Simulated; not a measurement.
# Mo6Sn2, PBE with spin-orbit coupling: a self-consistent calculation at fixed positions

Program: an electronic-structure code (development build), plane waves with its own PAW datasets. The cell is strained, with displaced atoms. It was generated, and needn't be a real material.

## Input

Lengths are in Å, energies in eV and positions fractional. Keys for the starting density, mixing and convergence are left out.

```yaml
crystal:
  lattice:
    - [5.084004, -0.191251, 0.121314]
    - [-0.191251, 5.116165, 0.086915]
    - [0.121314, 0.086915, 5.080084]
  atoms:
    - { symbol: Mo, position: [0.257559, 0.005313, 0.487691], spin: 2, spin_axis: [0.99901, -0.03758, 0.02384] }
    - { symbol: Mo, position: [0.501057, 0.769965, 0.988507], spin: 2, spin_axis: [0.99901, -0.03758, 0.02384] }
    - { symbol: Mo, position: [0.730075, 0.017674, 0.478686], spin: 2, spin_axis: [0.99901, -0.03758, 0.02384] }
    - { symbol: Mo, position: [0.477415, 0.232578, 0.051495], spin: 2, spin_axis: [0.99901, -0.03758, 0.02384] }
    - { symbol: Mo, position: [0.978926, 0.493838, 0.760779], spin: 2, spin_axis: [0.99901, -0.03758, 0.02384] }
    - { symbol: Mo, position: [0.007098, 0.519672, 0.261307], spin: 2, spin_axis: [0.99901, -0.03758, 0.02384] }
    - { symbol: Sn, position: [0.999086, 0.017067, 0.002587] }
    - { symbol: Sn, position: [0.505797, 0.468202, 0.503647] }
kpoints:
  mp_grid: { grid: [4, 4, 4], shift: [0.0, 0.0, 0.5] }
magnetization:
  noncollinear: true
  spin_orbit: true
scf:
  occupations: { method: fermi_dirac, width: 0.0171 }
hamiltonian:
  pseudopotentials: { kind: paw_fr }
  xc: pbe
basis:
  ecutwfc: 420
```

## Result

- Free energy: -41793.4407 eV per cell, -5224.1801 eV per atom (its zero depends on the PAW datasets)
- Energy extrapolated to zero smearing: -41793.4370 eV per cell
- Valence electrons: 112
- k-points at the start of the run: 64
- Spin: spinor wavefunctions, with every site's spin moment under 0.01 μB

Electrons near each atom are the smooth valence density's integral over a sphere (radii in Å: Mo 1.40, Sn 1.40). The spheres may overlap, only waves up to 11 Å⁻¹ are summed, and the values aren't ionic charges.

| Atom | Electrons |
|---|---|
| Mo 1 | 12.96 |
| Mo 2 | 12.80 |
| Mo 3 | 12.93 |
| Mo 4 | 13.01 |
| Mo 5 | 12.79 |
| Mo 6 | 12.81 |
| Sn 7 | 12.76 |
| Sn 8 | 12.77 |

Long-wave Fourier components of the smooth valence density, as its integral over the cell times exp(-iG·r), in electrons:

| h k l | d, Å | Re | Im |
|---|---|---|---|
| 0 1 0 | 5.103 | 2.84 | -4.16 |
| 0 0 1 | 5.073 | -0.52 | -5.06 |
| 1 0 0 | 5.069 | -1.94 | -0.13 |
| 1 -1 0 | 3.741 | -3.04 | -3.14 |
| 1 0 1 | 3.678 | 1.07 | 0.78 |
| 0 1 1 | 3.666 | 0.30 | -0.11 |
| 0 1 -1 | 3.533 | 4.77 | 5.06 |
| 1 0 -1 | 3.500 | 4.17 | -3.17 |
| 1 1 0 | 3.466 | -3.62 | 0.37 |
| 1 -1 1 | 3.025 | -1.02 | 3.63 |
| 1 -1 -1 | 2.997 | 3.91 | 3.25 |
| 1 1 1 | 2.944 | 3.87 | -2.16 |
| 1 1 -1 | 2.787 | -7.31 | -3.29 |
| 0 2 0 | 2.551 | 26.0 | -1.53 |

This state isn't known to be the ground state.
